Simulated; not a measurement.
# Ti2P2Nd2, a composed functional: a self-consistent calculation at fixed positions

Program: an electronic-structure code (development build), plane waves with its own PAW datasets. The cell is a known structure type with other elements put in, then strained and with its atoms displaced. It was generated, and needn't be a real material.

## Input

Lengths are in Å, energies in eV and positions fractional. Keys for the starting density, mixing and convergence are left out.

```yaml
crystal:
  lattice:
    - [4.246516, -0.02918, 0.074462]
    - [-0.02918, 4.081691, 0.071416]
    - [0.141967, 0.13616, 8.026585]
  atoms:
    - { symbol: Ti, position: [0.75905, 0.257178, 0.997858] }
    - { symbol: Ti, position: [0.237163, 0.755818, 0.010631] }
    - { symbol: P, position: [0.256923, 0.241035, 0.227321] }
    - { symbol: P, position: [0.721341, 0.742262, 0.774085] }
    - { symbol: Nd, position: [0.264676, 0.264048, 0.645889] }
    - { symbol: Nd, position: [0.748237, 0.777274, 0.342333] }
kpoints:
  mp_grid: { grid: [4, 5, 3], shift: [0.0, 0.0, 0.5] }
magnetization:
  spin_polarized: false
scf:
  occupations: { method: fermi_dirac, width: 0.0176 }
  lower_state_search: standard
hamiltonian:
  pseudopotentials: { kind: paw }
  xc: { exchange: r2scan, correlation: pbe }
total_charge: -1
basis:
  ecutwfc: 500
```

## Result

- Free energy: -21203.5708 eV per cell, -3533.9285 eV per atom (its zero depends on the PAW datasets)
- Energy extrapolated to zero smearing: -21203.5491 eV per cell
- Valence electrons: 63
- k-points at the start of the run: 31
- Spin: not polarised

Electrons near each atom are the smooth valence density's integral over a sphere (radii in Å: Ti 1.40, P 1.39, Nd 1.40). The spheres may overlap, only waves up to 11 Å⁻¹ are summed, and the values aren't ionic charges.

| Atom | Electrons |
|---|---|
| Ti 1 | 10.81 |
| Ti 2 | 10.82 |
| P 3 | 4.64 |
| P 4 | 4.60 |
| Nd 5 | 11.57 |
| Nd 6 | 11.60 |

Long-wave Fourier components of the smooth valence density, as its integral over the cell times exp(-iG·r), in electrons:

| h k l | d, Å | Re | Im |
|---|---|---|---|
| 0 0 1 | 8.019 | 9.11 | -1.14 |
| 1 0 0 | 4.244 | -0.37 | 0.03 |
| 0 1 0 | 4.080 | 0.71 | -0.09 |
| 0 0 2 | 4.010 | 6.31 | -1.34 |
| 1 0 1 | 3.808 | 9.34 | -0.43 |
| 1 0 -1 | 3.697 | -6.00 | 1.47 |
| 0 1 1 | 3.688 | 8.37 | -1.52 |
| 0 1 -1 | 3.586 | -9.02 | 2.57 |
| 1 0 2 | 2.968 | -12.6 | -0.42 |
| 1 -1 0 | 2.963 | 1.98 | 0.43 |
| 1 1 0 | 2.920 | -1.72 | 1.29 |
| 0 1 2 | 2.911 | -11.7 | 0.51 |
| 1 0 -2 | 2.864 | 15.0 | -1.14 |
| 0 1 -2 | 2.811 | 10.4 | -2.21 |

This state isn't known to be the ground state.
